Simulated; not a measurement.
# C2H8Ca2, r2SCAN: a self-consistent calculation at fixed positions

Program: an electronic-structure code (development build), plane waves with its own PAW datasets. The cell is a known structure type with other elements put in, at an estimated volume. It was generated, and needn't be a real material.

## Input

Lengths are in Å, energies in eV and positions fractional. Keys for the starting density, mixing and convergence are left out.

```yaml
crystal:
  lattice:
    - [0.0, 4.81166, 0.0]
    - [4.81166, 0.0, 0.0]
    - [2.40583, 2.40583, -4.977081]
  atoms:
    - { symbol: C, position: [0.0, 0.0, 0.0] }
    - { symbol: C, position: [0.75, 0.25, 0.5] }
    - { symbol: H, position: [0.252, 0.357, 0.816] }
    - { symbol: H, position: [0.107, 0.182, 0.316] }
    - { symbol: H, position: [0.932, 0.827, 0.816] }
    - { symbol: H, position: [0.577, 0.502, 0.316] }
    - { symbol: H, position: [0.498, 0.893, 0.684] }
    - { symbol: H, position: [0.643, 0.068, 0.184] }
    - { symbol: H, position: [0.818, 0.423, 0.684] }
    - { symbol: H, position: [0.173, 0.748, 0.184] }
    - { symbol: Ca, position: [0.5, 0.5, 0.0] }
    - { symbol: Ca, position: [0.25, 0.75, 0.5] }
kpoints:
  mp_grid: { grid: [4, 4, 4], shift: [0.0, 0.0, 0.0] }
magnetization:
  spin_polarized: false
scf:
  occupations: { method: gaussian, width: 0.1863 }
  lower_state_search: "off"
hamiltonian:
  pseudopotentials: { kind: paw }
  xc: r2scan
basis:
  ecutwfc: 500
```

## Result

- Free energy: -4262.3655 eV per cell, -355.1971 eV per atom (its zero depends on the PAW datasets)
- Energy extrapolated to zero smearing: -4262.3622 eV per cell
- Valence electrons: 36
- k-points at the start of the run: 14
- Spin: not polarised

Electrons near each atom are the smooth valence density's integral over a sphere (radii in Å: C 1.06, H 0.66, Ca 1.40). The spheres may overlap, only waves up to 11 Å⁻¹ are summed, and the values aren't ionic charges.

| Atom | Electrons |
|---|---|
| C 1 | 3.03 |
| C 2 | 3.03 |
| H 3 | 0.62 |
| H 4 | 0.62 |
| H 5 | 0.62 |
| H 6 | 0.62 |
| H 7 | 0.62 |
| H 8 | 0.62 |
| H 9 | 0.62 |
| H 10 | 0.62 |
| Ca 11 | 8.66 |
| Ca 12 | 8.66 |

Long-wave Fourier components of the smooth valence density, as its integral over the cell times exp(-iG·r), in electrons:

| h k l | d, Å | Re | Im |
|---|---|---|---|
| 0 1 0 | 4.332 | -4.23 | 4.23 |
| 0 1 1 | 4.332 | -4.23 | -4.23 |
| 1 0 0 | 4.332 | -4.23 | -4.23 |
| 1 0 1 | 4.332 | -4.23 | 4.23 |
| 1 1 0 | 2.809 | 14.5 | 0.00 |
| 1 1 2 | 2.809 | 14.5 | 0.00 |
| 1 -1 1 | 2.809 | 14.5 | 0.00 |
| 1 -1 -1 | 2.809 | 14.5 | 0.00 |
| 0 1 2 | 2.732 | -2.54 | 2.54 |
| 0 1 -1 | 2.732 | -2.54 | -2.54 |
| 1 0 2 | 2.732 | -2.54 | -2.54 |
| 1 0 -1 | 2.732 | -2.54 | 2.54 |
| 0 0 2 | 2.489 | 9.34 | 0.00 |
| 0 2 1 | 2.406 | 8.98 | 0.00 |

This state isn't known to be the ground state.
